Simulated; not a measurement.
# Ge4Zr4, HSE06: a self-consistent calculation at fixed positions

Program: an electronic-structure code (development build), plane waves with its own PAW datasets. The cell is a known structure type with other elements put in, at an estimated volume. It was generated, and needn't be a real material.

## Input

Lengths are in Å, energies in eV and positions fractional. Keys for the starting density, mixing and convergence are left out.

```yaml
crystal:
  lattice:
    - [5.043178, 0.0, 0.0]
    - [0.0, 5.043178, 0.0]
    - [0.0, 0.0, 5.043178]
  atoms:
    - { symbol: Ge, position: [0.845, 0.845, 0.845] }
    - { symbol: Ge, position: [0.655, 0.155, 0.345] }
    - { symbol: Ge, position: [0.345, 0.655, 0.155] }
    - { symbol: Ge, position: [0.155, 0.345, 0.655] }
    - { symbol: Zr, position: [0.155, 0.155, 0.155] }
    - { symbol: Zr, position: [0.345, 0.845, 0.655] }
    - { symbol: Zr, position: [0.655, 0.345, 0.845] }
    - { symbol: Zr, position: [0.845, 0.655, 0.345] }
kpoints:
  mp_grid: { grid: [2, 2, 2], shift: [0, 0, 0] }
magnetization:
  spin_polarized: false
scf:
  occupations: { method: fermi_dirac, width: 0.0294 }
hamiltonian:
  pseudopotentials: { kind: paw }
  xc: hse06
basis:
  ecutwfc: 420
```

## Result

The hybrid ran on the mesh above. Its free energy and density were then corrected to a 4×4×4 mesh, by adding the change that a PBE run showed between the two meshes.

- Free energy: -33929.8189 eV per cell, -4241.2274 eV per atom (its zero depends on the PAW datasets)
- Valence electrons: 104
- k-points at the start of the run: 4
- Spin: not polarised

Electrons near each atom are the smooth valence density's integral over a sphere (radii in Å: Ge 1.40, Zr 1.40). The spheres may overlap, only waves up to 11 Å⁻¹ are summed, and the values aren't ionic charges.

| Atom | Electrons |
|---|---|
| Ge 1 | 13.45 |
| Ge 2 | 13.45 |
| Ge 3 | 13.45 |
| Ge 4 | 13.45 |
| Zr 5 | 10.43 |
| Zr 6 | 10.43 |
| Zr 7 | 10.43 |
| Zr 8 | 10.43 |

Long-wave Fourier components of the smooth valence density, as the integral over the cell of the density times exp(-iG·r), in electrons:

| h k l | d, Å | Re | Im |
|---|---|---|---|
| 0 1 1 | 3.566 | 0.00 | 6.36 |
| 0 1 -1 | 3.566 | 0.00 | 6.36 |
| 1 0 1 | 3.566 | 0.00 | 6.36 |
| 1 0 -1 | 3.566 | 0.00 | -6.36 |
| 1 1 0 | 3.566 | 0.00 | 6.36 |
| 1 -1 0 | 3.566 | 0.00 | 6.36 |
| 1 1 1 | 2.912 | 10.8 | -8.75 |
| 1 1 -1 | 2.912 | 10.8 | 8.75 |
| 1 -1 1 | 2.912 | 10.8 | 8.75 |
| 1 -1 -1 | 2.912 | 10.8 | -8.75 |
| 0 0 2 | 2.522 | -19.7 | 0.00 |
| 0 2 0 | 2.522 | -19.7 | 0.00 |
| 2 0 0 | 2.522 | -19.7 | 0.00 |
| 0 1 2 | 2.255 | 0.00 | 8.62 |

This state isn't known to be the ground state.
